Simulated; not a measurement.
# Cr2S4Cu2, PBE: a self-consistent calculation at fixed positions

Program: an electronic-structure code (development build), plane waves with its own PAW datasets. The cell is a known structure type with other elements put in, at an estimated volume. It was generated, and needn't be a real material.

## Input

Lengths are in Å, energies in eV and positions fractional. Keys for the starting density, mixing and convergence are left out.

```yaml
crystal:
  lattice:
    - [0.0, 5.25082657, 0.0]
    - [5.25082657, 0.0, 0.0]
    - [2.62541278, 2.62541278, -5.25599136]
  atoms:
    - { symbol: Cr, position: [0.5, 0.5, 0.0], spin: 3, spin_axis: [1.0, 0.0, 0.0] }
    - { symbol: Cr, position: [0.25, 0.75, 0.5], spin: 3, spin_axis: [-0.5, 0.86602, 0.0] }
    - { symbol: S, position: [0.375, 0.315, 0.75] }
    - { symbol: S, position: [0.685, 0.125, 0.25] }
    - { symbol: S, position: [0.875, 0.935, 0.75] }
    - { symbol: S, position: [0.065, 0.625, 0.25] }
    - { symbol: Cu, position: [0.0, 0.0, 0.0], spin: 1, spin_axis: [-0.49999, -0.86603, 0.0] }
    - { symbol: Cu, position: [0.75, 0.25, 0.5], spin: 1, spin_axis: [1.0, 1.0e-05, 0.0] }
kpoints:
  mp_grid: { grid: [4, 4, 4], shift: [0.0, 0.0, 0.5] }
magnetization:
  noncollinear: true
  spin_orbit: false
scf:
  occupations: { method: fermi_dirac }
hamiltonian:
  pseudopotentials: { kind: paw }
  xc: pbe
basis:
  ecutwfc: 420
```

## Result

- Free energy: -23615.2454 eV per cell, -2951.9057 eV per atom (its zero depends on the PAW datasets)
- Energy extrapolated to zero smearing: -23615.1719 eV per cell
- Valence electrons: 90
- k-points at the start of the run: 12
- Spin: spinor wavefunctions
- Total spin moment of the cell: about (3.0, 5.2, 0.0) μB

Electrons near each atom are the smooth valence density's integral over a sphere (radii in Å: Cr 1.40, S 1.32, Cu 1.40). The spheres may overlap, only waves up to 11 Å⁻¹ are summed, and the values aren't ionic charges. The spin moments are the program's own, under a smooth weight round each atom that overlaps its neighbours', so an atom can show some of a neighbour's spin and they needn't add up to the total.

| Atom | Electrons | Spin moment (x, y, z), μB |
|---|---|---|
| Cr 1 | 13.09 | 1.45, 2.58, 0.00 |
| Cr 2 | 13.09 | 1.45, 2.58, 0.00 |
| S 3 | 5.64 | -0.05, -0.10, 0.00 |
| S 4 | 5.64 | -0.05, -0.10, 0.00 |
| S 5 | 5.64 | -0.05, -0.10, 0.00 |
| S 6 | 5.64 | -0.05, -0.10, 0.00 |
| Cu 7 | 19.55 | -0.09, -0.16, 0.00 |
| Cu 8 | 19.55 | -0.09, -0.16, 0.00 |

Long-wave Fourier components of the smooth valence density, as the integral over the cell of the density times exp(-iG·r), in electrons:

| h k l | d, Å | Re | Im |
|---|---|---|---|
| 0 1 0 | 4.697 | 7.49 | -7.49 |
| 0 1 1 | 4.697 | 7.49 | 7.49 |
| 1 0 0 | 4.697 | 7.49 | 7.49 |
| 1 0 1 | 4.697 | 7.49 | -7.49 |
| 1 1 0 | 3.033 | 48.0 | 10.0 |
| 1 1 2 | 3.033 | 48.0 | -10.0 |
| 1 -1 1 | 3.033 | 48.0 | 10.0 |
| 1 -1 -1 | 3.033 | 48.0 | -10.0 |
| 0 1 2 | 2.915 | 3.88 | -3.88 |
| 0 1 -1 | 2.915 | 3.88 | 3.88 |
| 1 0 2 | 2.915 | 3.88 | 3.88 |
| 1 0 -1 | 2.915 | 3.88 | -3.88 |
| 0 0 2 | 2.628 | 36.2 | 0.00 |
| 0 2 1 | 2.625 | 37.2 | 0.00 |

This state isn't known to be the ground state.
